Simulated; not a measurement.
# RbHgF3Ce4Sb2, LDA: a self-consistent calculation at fixed positions

Program: an electronic-structure code (development build), plane waves with its own PAW datasets. The cell is a stack of two films. It was generated, and needn't be a real material.

## Input

Lengths are in Å, energies in eV and positions fractional. Keys for the starting density, mixing and convergence are left out.

```yaml
crystal:
  lattice:
    - [4.574316, -0.02248, -0.008666]
    - [0.02248, -4.554866, 0.009417]
    - [-0.026963, -0.0293, 14.099105]
  atoms:
    - { symbol: Rb, position: [0.83401, 0.661193, 0.075146] }
    - { symbol: Hg, position: [0.290619, 0.168657, 0.233636] }
    - { symbol: F, position: [0.341897, 0.181795, 0.080736] }
    - { symbol: F, position: [0.287216, 0.701261, 0.244567] }
    - { symbol: F, position: [0.806012, 0.191555, 0.236507] }
    - { symbol: Ce, position: [0.41638, 0.374171, 0.413655] }
    - { symbol: Ce, position: [0.909571, 0.893644, 0.416055] }
    - { symbol: Ce, position: [0.918552, 0.393901, 0.826273] }
    - { symbol: Ce, position: [0.396848, 0.901238, 0.644779] }
    - { symbol: Sb, position: [0.926206, 0.407513, 0.582478] }
    - { symbol: Sb, position: [0.425679, 0.907162, 0.881728] }
kpoints:
  mp_grid: { grid: [4, 4, 2], shift: [0.0, 0.0, 0.5] }
magnetization:
  spin_polarized: false
scf:
  occupations: { method: fermi_dirac, width: 0.0291 }
  lower_state_search: "off"
hamiltonian:
  pseudopotentials: { kind: paw }
  xc: lda
basis:
  ecutwfc: 420
```

## Result

- Free energy: -57339.0352 eV per cell, -5212.6396 eV per atom (its zero depends on the PAW datasets)
- Energy extrapolated to zero smearing: -57338.9758 eV per cell
- Valence electrons: 128
- k-points at the start of the run: 16
- Spin: not polarised

Electrons near each atom are the smooth valence density's integral over a sphere (radii in Å: Rb 1.40, Hg 1.40, F 0.96, Ce 1.40, Sb 1.40). The spheres may overlap, only waves up to 11 Å⁻¹ are summed, and the values aren't ionic charges.

| Atom | Electrons |
|---|---|
| Rb 1 | 7.43 |
| Hg 2 | 18.75 |
| F 3 | 6.63 |
| F 4 | 6.64 |
| F 5 | 6.63 |
| Ce 6 | 9.51 |
| Ce 7 | 9.44 |
| Ce 8 | 9.23 |
| Ce 9 | 9.24 |
| Sb 10 | 13.25 |
| Sb 11 | 13.16 |

Long-wave Fourier components of the smooth valence density, as its integral over the cell times exp(-iG·r), in electrons:

| h k l | d, Å | Re | Im |
|---|---|---|---|
| 0 0 1 | 14.099 | -6.75 | -16.0 |
| 0 0 2 | 7.050 | -13.7 | 0.42 |
| 0 0 3 | 4.700 | -13.7 | 22.8 |
| 1 0 0 | 4.574 | -3.52 | -16.6 |
| 0 1 0 | 4.555 | 8.58 | -15.4 |
| 1 0 -1 | 4.356 | 3.77 | -8.37 |
| 1 0 1 | 4.346 | -24.8 | -2.55 |
| 0 1 1 | 4.339 | -6.14 | -2.91 |
| 0 1 -1 | 4.329 | 23.9 | 10.5 |
| 1 0 -2 | 3.844 | 5.32 | 23.0 |
| 0 1 2 | 3.833 | -17.0 | 17.3 |
| 1 0 2 | 3.830 | 4.52 | 8.26 |
| 0 1 -2 | 3.818 | -1.79 | 4.58 |
| 0 0 4 | 3.525 | -7.91 | -1.72 |

This state isn't known to be the ground state.
